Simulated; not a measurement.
# GdPd2, PBE with spin-orbit coupling: a self-consistent calculation at fixed positions

Program: an electronic-structure code (development build), plane waves with its own PAW datasets. The cell is a known structure type with other elements put in, at an estimated volume. It was generated, and needn't be a real material.

## Input

Lengths are in Å, energies in eV and positions fractional. Keys for the starting density, mixing and convergence are left out.

```yaml
crystal:
  lattice:
    - [0.0, 4.14137634, 0.0]
    - [4.14137634, 0.0, 0.0]
    - [2.07068767, 2.07068767, -4.87363163]
  atoms:
    - { symbol: Gd, position: [0.0, 0.0, 0.0], spin: 7, spin_axis: [0.36419, 0.36419, -0.85717] }
    - { symbol: Pd, position: [0.75, 0.25, 0.5], spin: 1, spin_axis: [0.36419, 0.36419, -0.85717] }
    - { symbol: Pd, position: [0.25, 0.75, 0.5], spin: 1, spin_axis: [0.36419, 0.36419, -0.85717] }
kpoints:
  mp_grid: { grid: [5, 5, 4], shift: [0.5, 0.5, 0.0] }
magnetization:
  noncollinear: true
  spin_orbit: true
scf:
  occupations: { method: fermi_dirac }
hamiltonian:
  pseudopotentials: { kind: paw_fr }
  xc: pbe
basis:
  ecutwfc: 420
```

## Result

- Free energy: -23293.1582 eV per cell, -7764.3861 eV per atom (its zero depends on the PAW datasets)
- Energy extrapolated to zero smearing: -23293.1008 eV per cell
- Valence electrons: 54
- k-points at the start of the run: 33
- Spin: spinor wavefunctions
- Total spin moment of the cell: about (0.0, 0.0, -7.0) μB

Electrons near each atom are the smooth valence density's integral over a sphere (radii in Å: Gd 1.40, Pd 1.40). The spheres may overlap, only waves up to 11 Å⁻¹ are summed, and the values aren't ionic charges. The spin moments are the program's own, under a smooth weight round each atom that overlaps its neighbours', so an atom can show some of a neighbour's spin and they needn't add up to the total.

| Atom | Electrons | Spin moment (x, y, z), μB |
|---|---|---|
| Gd 1 | 15.54 | 0.00, 0.00, -6.54 |
| Pd 2 | 17.09 | 0.00, 0.00, 0.00 |
| Pd 3 | 17.09 | 0.00, 0.00, 0.00 |

Long-wave Fourier components of the smooth valence density, as its integral over the cell times exp(-iG·r), in electrons:

| h k l | d, Å | Re | Im |
|---|---|---|---|
| 0 0 1 | 4.874 | -16.4 | 0.00 |
| 0 1 0 | 3.812 | 12.3 | 0.00 |
| 1 0 0 | 3.812 | 12.3 | 0.00 |
| 0 1 1 | 3.812 | 12.3 | 0.00 |
| 1 0 1 | 3.812 | 12.3 | 0.00 |
| 1 -1 0 | 2.928 | -12.5 | 0.00 |
| 1 1 1 | 2.928 | -12.5 | 0.00 |
| 0 1 -1 | 2.556 | 8.93 | 0.00 |
| 1 0 -1 | 2.556 | 8.93 | 0.00 |
| 0 1 2 | 2.556 | 8.93 | 0.00 |
| 1 0 2 | 2.556 | 8.93 | 0.00 |
| 1 1 0 | 2.510 | 28.6 | 0.00 |
| 1 -1 1 | 2.510 | 28.6 | 0.00 |
| 1 -1 -1 | 2.510 | 28.6 | 0.00 |

This state isn't known to be the ground state.
